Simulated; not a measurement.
# Tb6O9, PBE: a self-consistent calculation at fixed positions

Program: an electronic-structure code (development build), plane waves with its own PAW datasets. The cell matches entry 2002285 of the Crystallography Open Database, at 1.013 times its volume per atom.

## Input

Lengths are in Å, energies in eV and positions fractional. Keys for the starting density, mixing and convergence are left out.

```yaml
crystal:
  lattice:
    - [0.0, 3.551502, 0.0]
    - [7.045754, -1.775751, 0.0]
    - [1.535372, 0.0, -8.619534]
  atoms:
    - { symbol: Tb, position: [0.6349, 0.2698, 0.5114] }
    - { symbol: Tb, position: [0.3651, 0.7302, 0.4886] }
    - { symbol: Tb, position: [0.6901, 0.3802, 0.8616] }
    - { symbol: Tb, position: [0.3099, 0.6198, 0.1384] }
    - { symbol: Tb, position: [0.9666, 0.9332, 0.8129] }
    - { symbol: Tb, position: [0.0334, 0.0668, 0.1871] }
    - { symbol: O, position: [0.128, 0.256, 0.724] }
    - { symbol: O, position: [0.872, 0.744, 0.276] }
    - { symbol: O, position: [0.827, 0.654, 0.976] }
    - { symbol: O, position: [0.173, 0.346, 0.024] }
    - { symbol: O, position: [0.793, 0.586, 0.627] }
    - { symbol: O, position: [0.207, 0.414, 0.373] }
    - { symbol: O, position: [0.478, 0.956, 0.665] }
    - { symbol: O, position: [0.522, 0.044, 0.335] }
    - { symbol: O, position: [0.5, 0.0, 0.0] }
kpoints:
  mp_grid: { grid: [5, 3, 2], shift: [0.5, 0.5, 0.0] }
magnetization:
  spin_polarized: false
scf:
  occupations: { method: fermi_dirac }
  lower_state_search: "off"
hamiltonian:
  pseudopotentials: { kind: paw }
  xc: pbe
basis:
  ecutwfc: 420
```

## Result

- Free energy: -64764.0090 eV per cell, -4317.6006 eV per atom (its zero depends on the PAW datasets)
- Energy extrapolated to zero smearing: -64761.8321 eV per cell
- Valence electrons: 168
- k-points at the start of the run: 16
- Spin: not polarised

Electrons near each atom are the smooth valence density's integral over a sphere (radii in Å: Tb 1.40, O 0.95). The spheres may overlap, only waves up to 11 Å⁻¹ are summed, and the values aren't ionic charges.

| Atom | Electrons |
|---|---|
| Tb 1 | 16.88 |
| Tb 2 | 16.88 |
| Tb 3 | 16.98 |
| Tb 4 | 16.98 |
| Tb 5 | 17.05 |
| Tb 6 | 17.05 |
| O 7 | 5.64 |
| O 8 | 5.64 |
| O 9 | 5.71 |
| O 10 | 5.71 |
| O 11 | 5.65 |
| O 12 | 5.65 |
| O 13 | 5.70 |
| O 14 | 5.70 |
| O 15 | 5.57 |

Long-wave Fourier components of the smooth valence density, as its integral over the cell times exp(-iG·r), in electrons:

| h k l | d, Å | Re | Im |
|---|---|---|---|
| 0 0 1 | 8.620 | 2.56 | 0.00 |
| 0 1 0 | 6.937 | 1.98 | 0.00 |
| 0 1 1 | 5.936 | 10.9 | 0.00 |
| 0 1 -1 | 4.993 | -8.78 | 0.00 |
| 0 0 2 | 4.310 | 3.41 | 0.00 |
| 0 1 2 | 3.988 | -13.9 | 0.00 |
| 0 2 0 | 3.468 | -1.44 | 0.00 |
| 1 0 0 | 3.441 | -1.98 | 0.00 |
| 1 -1 0 | 3.441 | -1.98 | 0.00 |
| 0 2 1 | 3.433 | -7.22 | 0.00 |
| 0 1 -2 | 3.403 | -28.8 | 0.00 |
| 1 0 1 | 3.244 | -2.19 | 0.00 |
| 1 -1 -1 | 3.244 | -2.19 | 0.00 |
| 1 0 -1 | 3.149 | 43.9 | 0.00 |

This state isn't known to be the ground state.
